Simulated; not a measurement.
# Ba2IrGe6Fe, r2SCAN: a self-consistent calculation at fixed positions

Program: an electronic-structure code (development build), plane waves with its own PAW datasets. The cell is a known structure type with other elements put in, at an estimated volume. It was generated, and needn't be a real material.

## Input

Lengths are in Å, energies in eV and positions fractional. Keys for the starting density, mixing and convergence are left out.

```yaml
crystal:
  lattice:
    - [0.0, 4.58452298, 4.58452298]
    - [4.58452298, 0.0, 4.58452298]
    - [4.58452298, 4.58452298, 0.0]
  atoms:
    - { symbol: Ba, position: [0.25, 0.25, 0.25] }
    - { symbol: Ba, position: [0.75, 0.75, 0.75] }
    - { symbol: Ir, position: [0.0, 0.0, 0.0] }
    - { symbol: Ge, position: [0.7682, 0.2318, 0.2318] }
    - { symbol: Ge, position: [0.2318, 0.7682, 0.2318] }
    - { symbol: Ge, position: [0.2318, 0.7682, 0.7682] }
    - { symbol: Ge, position: [0.7682, 0.2318, 0.7682] }
    - { symbol: Ge, position: [0.2318, 0.2318, 0.7682] }
    - { symbol: Ge, position: [0.7682, 0.7682, 0.2318] }
    - { symbol: Fe, position: [0.5, 0.5, 0.5] }
kpoints:
  mp_grid: { grid: [4, 4, 4], shift: [0.0, 0.0, 0.0] }
magnetization:
  spin_polarized: false
scf:
  occupations: { method: gaussian, width: 0.165 }
  lower_state_search: "off"
hamiltonian:
  pseudopotentials: { kind: paw }
  xc: r2scan
basis:
  ecutwfc: 500
```

## Result

- Free energy: -54173.1149 eV per cell, -5417.3115 eV per atom (its zero depends on the PAW datasets)
- Energy extrapolated to zero smearing: -54173.0215 eV per cell
- Valence electrons: 137
- k-points at the start of the run: 8
- Spin: not polarised

Electrons near each atom are the smooth valence density's integral over a sphere (radii in Å: Ba 1.40, Ir 1.40, Ge 1.40, Fe 1.40). The spheres may overlap, only waves up to 11 Å⁻¹ are summed, and the values aren't ionic charges.

| Atom | Electrons |
|---|---|
| Ba 1 | 7.57 |
| Ba 2 | 7.57 |
| Ir 3 | 17.79 |
| Ge 4 | 13.41 |
| Ge 5 | 13.41 |
| Ge 6 | 13.41 |
| Ge 7 | 13.41 |
| Ge 8 | 13.41 |
| Ge 9 | 13.41 |
| Fe 10 | 15.79 |

Long-wave Fourier components of the smooth valence density, as its integral over the cell times exp(-iG·r), in electrons:

| h k l | d, Å | Re | Im |
|---|---|---|---|
| 0 0 1 | 5.294 | 8.17 | 0.00 |
| 0 1 0 | 5.294 | 8.17 | 0.00 |
| 1 0 0 | 5.294 | 8.17 | 0.00 |
| 1 1 1 | 5.294 | 8.17 | 0.00 |
| 0 1 1 | 4.585 | 38.9 | 0.00 |
| 1 0 1 | 4.585 | 38.9 | 0.00 |
| 1 1 0 | 4.585 | 38.9 | 0.00 |
| 0 1 -1 | 3.242 | 11.4 | 0.00 |
| 1 0 -1 | 3.242 | 11.4 | 0.00 |
| 1 1 2 | 3.242 | 11.4 | 0.00 |
| 1 2 1 | 3.242 | 11.4 | 0.00 |
| 1 -1 0 | 3.242 | 11.4 | 0.00 |
| 2 1 1 | 3.242 | 11.4 | 0.00 |
| 0 1 2 | 2.765 | -3.56 | 0.00 |

This state isn't known to be the ground state.
